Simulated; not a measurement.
# LiS, PBEsol: a self-consistent calculation at fixed positions

Program: an electronic-structure code (development build), plane waves with its own PAW datasets. The cell is a known structure type with other elements put in, at an estimated volume. It was generated, and needn't be a real material.

## Input

Lengths are in Å, energies in eV and positions fractional. Keys for the starting density, mixing and convergence are left out.

```yaml
crystal:
  lattice:
    - [0.0, 2.613372, 2.613372]
    - [2.613372, 0.0, 2.613372]
    - [2.613372, 2.613372, 0.0]
  atoms:
    - { symbol: Li, position: [0.0, 0.0, 0.0] }
    - { symbol: S, position: [0.5, 0.5, 0.5] }
kpoints:
  mp_grid: { grid: [6, 6, 6], shift: [0.0, 0.0, 0.0] }
magnetization:
  spin_polarized: false
scf:
  occupations: { method: fermi_dirac }
  lower_state_search: "off"
hamiltonian:
  pseudopotentials: { kind: paw }
  xc: pbesol
basis:
  ecutwfc: 420
```

## Result

- Free energy: -1088.9257 eV per cell, -544.4628 eV per atom (its zero depends on the PAW datasets)
- Energy extrapolated to zero smearing: -1088.8926 eV per cell
- Valence electrons: 9
- k-points at the start of the run: 16
- Spin: not polarised

Electrons near each atom are the smooth valence density's integral over a sphere (radii in Å: Li 1.40, S 1.32). The spheres may overlap, only waves up to 11 Å⁻¹ are summed, and the values aren't ionic charges.

| Atom | Electrons |
|---|---|
| Li 1 | 2.72 |
| S 2 | 5.02 |

Long-wave Fourier components of the smooth valence density, as its integral over the cell times exp(-iG·r), in electrons:

| h k l | d, Å | Re | Im |
|---|---|---|---|
| 0 0 1 | 3.018 | -0.75 | 0.00 |
| 0 1 0 | 3.018 | -0.75 | 0.00 |
| 1 0 0 | 3.018 | -0.75 | 0.00 |
| 1 1 1 | 3.018 | -0.75 | 0.00 |
| 0 1 1 | 2.613 | 3.60 | 0.00 |
| 1 0 1 | 2.613 | 3.60 | 0.00 |
| 1 1 0 | 2.613 | 3.60 | 0.00 |
| 0 1 -1 | 1.848 | 1.93 | 0.00 |
| 1 0 -1 | 1.848 | 1.93 | 0.00 |
| 1 1 2 | 1.848 | 1.93 | 0.00 |
| 1 2 1 | 1.848 | 1.93 | 0.00 |
| 1 -1 0 | 1.848 | 1.93 | 0.00 |
| 2 1 1 | 1.848 | 1.93 | 0.00 |
| 0 1 2 | 1.576 | 1.19 | 0.00 |

This state isn't known to be the ground state.
